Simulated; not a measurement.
# F12Sb2Ba, PBE: a self-consistent calculation at fixed positions

Program: an electronic-structure code (development build), plane waves with its own PAW datasets. The cell is a slab in vacuum. It was generated, and needn't be a real material.

## Input

Lengths are in Å, energies in eV and positions fractional. Keys for the starting density, mixing and convergence are left out.

```yaml
crystal:
  lattice:
    - [8.795967, 0.0, 0.0]
    - [-0.616198, 4.872445, 0.0]
    - [0.0, 0.0, 20.21955695]
  atoms:
    - { symbol: F, position: [0.482006, 0.50064, 0.42252581] }
    - { symbol: Sb, position: [0.227778, 0.696555, 0.57961492] }
    - { symbol: Sb, position: [0.791131, 0.540351, 0.50349067] }
    - { symbol: F, position: [0.711176, 0.293444, 0.45335172] }
    - { symbol: F, position: [0.489839, 0.991774, 0.42038508] }
    - { symbol: F, position: [0.857516, 0.344113, 0.56314636] }
    - { symbol: F, position: [0.613988, 0.510804, 0.54862377] }
    - { symbol: F, position: [0.720064, 0.802343, 0.45630094] }
    - { symbol: F, position: [0.131633, 0.934625, 0.5312545] }
    - { symbol: F, position: [0.135143, 0.425403, 0.52901935] }
    - { symbol: F, position: [0.936663, 0.607684, 0.45570564] }
    - { symbol: F, position: [0.249946, 0.172861, 0.42089997] }
    - { symbol: F, position: [0.859589, 0.867193, 0.55122038] }
    - { symbol: Ba, position: [0.947512, 0.124891, 0.45193612] }
    - { symbol: F, position: [0.383408, 0.77693, 0.52620365] }
kpoints:
  mp_grid: { grid: [2, 4, 1], shift: [0.0, 0.0, 0.0] }
magnetization:
  spin_polarized: false
scf:
  occupations: { method: fermi_dirac }
  lower_state_search: "off"
hamiltonian:
  pseudopotentials: { kind: paw }
  xc: pbe
efield:
  axis: 3
  dipole_correction: true
  amplitude: 0.042
basis:
  ecutwfc: 420
```

## Result

- Free energy: -28605.5785 eV per cell, -1907.0386 eV per atom (its zero depends on the PAW datasets)
- Energy extrapolated to zero smearing: -28605.4267 eV per cell
- Valence electrons: 124
- k-points at the start of the run: 6
- Spin: not polarised

Electrons near each atom are the smooth valence density's integral over a sphere (radii in Å: F 0.96, Sb 1.40, Ba 1.40). The spheres may overlap, only waves up to 11 Å⁻¹ are summed, and the values aren't ionic charges.

| Atom | Electrons |
|---|---|
| F 1 | 6.37 |
| Sb 2 | 14.39 |
| Sb 3 | 17.35 |
| F 4 | 6.97 |
| F 5 | 6.36 |
| F 6 | 6.91 |
| F 7 | 6.82 |
| F 8 | 6.89 |
| F 9 | 6.83 |
| F 10 | 6.84 |
| F 11 | 7.08 |
| F 12 | 6.48 |
| F 13 | 6.81 |
| Ba 14 | 7.59 |
| F 15 | 6.80 |

Long-wave Fourier components of the smooth valence density, as the integral over the cell of the density times exp(-iG·r), in electrons:

| h k l | d, Å | Re | Im |
|---|---|---|---|
| 0 0 1 | 20.220 | -116 | -0.60 |
| 0 0 2 | 10.110 | 92.8 | 0.72 |
| 1 0 0 | 8.726 | 10.2 | 10.6 |
| 1 0 1 | 8.012 | -5.70 | -4.89 |
| 1 0 -1 | 8.012 | -15.4 | -18.4 |
| 0 0 3 | 6.740 | -61.2 | 0.06 |
| 1 0 2 | 6.606 | 2.60 | 2.73 |
| 1 0 -2 | 6.606 | 20.2 | 25.9 |
| 1 0 3 | 5.334 | -0.82 | -3.72 |
| 1 0 -3 | 5.334 | -23.6 | -30.1 |
| 0 0 4 | 5.055 | 28.0 | -2.01 |
| 0 1 0 | 4.872 | -16.5 | 13.9 |
| 0 1 1 | 4.737 | 7.27 | -18.4 |
| 0 1 -1 | 4.737 | 24.8 | -8.01 |

This state isn't known to be the ground state.
